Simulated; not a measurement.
# Al2Ag2Te4, r2SCAN: a self-consistent calculation at fixed positions

Program: an electronic-structure code (development build), plane waves with its own PAW datasets. The cell is a slab in vacuum. It was generated, and needn't be a real material.

## Input

Lengths are in Å, energies in eV and positions fractional. Keys for the starting density, mixing and convergence are left out.

```yaml
crystal:
  lattice:
    - [6.605668, 0.0, 0.0]
    - [-3.902255, -6.834959, 0.0]
    - [0.0, 0.0, 22.37527733]
  atoms:
    - { symbol: Al, position: [0.650364, 0.326046, 0.57996158] }
    - { symbol: Al, position: [0.749648, 0.505048, 0.37988356] }
    - { symbol: Ag, position: [0.074432, 0.126245, 0.4477546] }
    - { symbol: Ag, position: [0.337442, 0.681201, 0.52102293] }
    - { symbol: Te, position: [0.27755, 0.0155, 0.53600682] }
    - { symbol: Te, position: [0.959252, 0.432625, 0.47885713] }
    - { symbol: Te, position: [0.660279, 0.818176, 0.42013967] }
    - { symbol: Te, position: [0.581608, 0.653675, 0.62011644] }
kpoints:
  mp_grid: { grid: [3, 3, 1], shift: [0.0, 0.0, 0.0] }
magnetization:
  spin_polarized: false
scf:
  occupations: { method: fermi_dirac }
  lower_state_search: "off"
hamiltonian:
  pseudopotentials: { kind: paw }
  xc: r2scan
efield:
  axis: 3
  dipole_correction: true
basis:
  ecutwfc: 500
```

## Result

- Free energy: -44264.4942 eV per cell, -5533.0618 eV per atom (its zero depends on the PAW datasets)
- Energy extrapolated to zero smearing: -44264.3569 eV per cell
- Valence electrons: 108
- k-points at the start of the run: 5
- Spin: not polarised

Electrons near each atom are the smooth valence density's integral over a sphere (radii in Å: Al 1.40, Ag 1.40, Te 1.40). The spheres may overlap, only waves up to 11 Å⁻¹ are summed, and the values aren't ionic charges.

| Atom | Electrons |
|---|---|
| Al 1 | 1.64 |
| Al 2 | 1.59 |
| Ag 3 | 17.96 |
| Ag 4 | 18.10 |
| Te 5 | 14.06 |
| Te 6 | 14.16 |
| Te 7 | 14.03 |
| Te 8 | 13.95 |

Long-wave Fourier components of the smooth valence density, as its integral over the cell times exp(-iG·r), in electrons:

| h k l | d, Å | Re | Im |
|---|---|---|---|
| 0 0 1 | 22.375 | -97.6 | 0.53 |
| 0 0 2 | 11.188 | 71.5 | 1.78 |
| 0 0 3 | 7.458 | -41.1 | -7.23 |
| 0 1 0 | 6.835 | 1.01 | 19.2 |
| 0 1 1 | 6.537 | -9.74 | -22.6 |
| 0 1 -1 | 6.537 | 5.07 | -7.67 |
| 1 -1 0 | 6.143 | 11.4 | 22.2 |
| 1 -1 1 | 5.923 | -2.20 | -20.0 |
| 1 -1 -1 | 5.923 | -10.7 | -19.4 |
| 0 1 2 | 5.833 | 16.3 | 16.5 |
| 0 1 -2 | 5.833 | -6.77 | -6.18 |
| 1 0 0 | 5.737 | -3.17 | -10.5 |
| 0 0 4 | 5.594 | 17.2 | 13.1 |
| 1 0 1 | 5.557 | 4.14 | 0.35 |

This state isn't known to be the ground state.
